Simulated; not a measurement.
# B2N3La3Ni2, a composed functional: a self-consistent calculation at fixed positions

Program: an electronic-structure code (development build), plane waves with its own PAW datasets. The cell is a known structure type with other elements put in, at an estimated volume. It was generated, and needn't be a real material.

## Input

Lengths are in Å, energies in eV and positions fractional. Keys for the starting density, mixing and convergence are left out.

```yaml
crystal:
  lattice:
    - [0.0, 3.60075997, 0.0]
    - [3.60075997, 0.0, 0.0]
    - [1.80038049, 1.80038049, -10.19546828]
  atoms:
    - { symbol: B, position: [0.19767, 0.19767, 0.60466] }
    - { symbol: B, position: [0.80233, 0.80233, 0.39534] }
    - { symbol: "N", position: [0.11431, 0.11431, 0.77138] }
    - { symbol: "N", position: [0.88569, 0.88569, 0.22862] }
    - { symbol: La, position: [0.37306, 0.37306, 0.25388] }
    - { symbol: La, position: [0.62694, 0.62694, 0.74612] }
    - { symbol: "N", position: [0.5, 0.5, 0.0] }
    - { symbol: La, position: [0.0, 0.0, 0.0] }
    - { symbol: Ni, position: [0.25, 0.75, 0.5] }
    - { symbol: Ni, position: [0.75, 0.25, 0.5] }
kpoints:
  mp_grid: { grid: [5, 5, 2], shift: [0.0, 0.0, 0.0] }
magnetization:
  spin_polarized: false
scf:
  occupations: { method: fermi_dirac, width: 0.0359 }
  lower_state_search: "off"
hamiltonian:
  pseudopotentials: { kind: paw }
  xc: { exchange: { slater: 0.68, pbe: 0.32 }, correlation: pbe }
basis:
  ecutwfc: 420
```

## Result

- Free energy: -31237.7628 eV per cell, -3123.7763 eV per atom (its zero depends on the PAW datasets)
- Energy extrapolated to zero smearing: -31237.7467 eV per cell
- Valence electrons: 90
- k-points at the start of the run: 18
- Spin: not polarised

Electrons near each atom are the smooth valence density's integral over a sphere (radii in Å: B 1.15, N 1.02, La 1.40, Ni 1.38). The spheres may overlap, only waves up to 11 Å⁻¹ are summed, and the values aren't ionic charges.

| Atom | Electrons |
|---|---|
| B 1 | 3.03 |
| B 2 | 3.03 |
| N 3 | 4.87 |
| N 4 | 4.87 |
| La 5 | 8.40 |
| La 6 | 8.40 |
| N 7 | 4.73 |
| La 8 | 8.49 |
| Ni 9 | 18.19 |
| Ni 10 | 18.19 |

Long-wave Fourier components of the smooth valence density, as its integral over the cell times exp(-iG·r), in electrons:

| h k l | d, Å | Re | Im |
|---|---|---|---|
| 0 0 1 | 10.195 | -23.8 | 0.00 |
| 0 0 2 | 5.098 | 22.1 | 0.00 |
| 0 1 0 | 3.546 | 0.91 | 0.00 |
| 1 0 0 | 3.546 | 0.91 | 0.00 |
| 0 1 1 | 3.546 | 0.91 | 0.00 |
| 1 0 1 | 3.546 | 0.91 | 0.00 |
| 0 0 3 | 3.398 | -21.0 | 0.00 |
| 0 1 2 | 3.182 | 1.08 | 0.00 |
| 0 1 -1 | 3.182 | 1.08 | 0.00 |
| 1 0 2 | 3.182 | 1.08 | 0.00 |
| 1 0 -1 | 3.182 | 1.08 | 0.00 |
| 0 1 3 | 2.699 | 1.09 | 0.00 |
| 1 0 3 | 2.699 | 1.09 | 0.00 |
| 0 1 -2 | 2.699 | 1.09 | 0.00 |

This state isn't known to be the ground state.
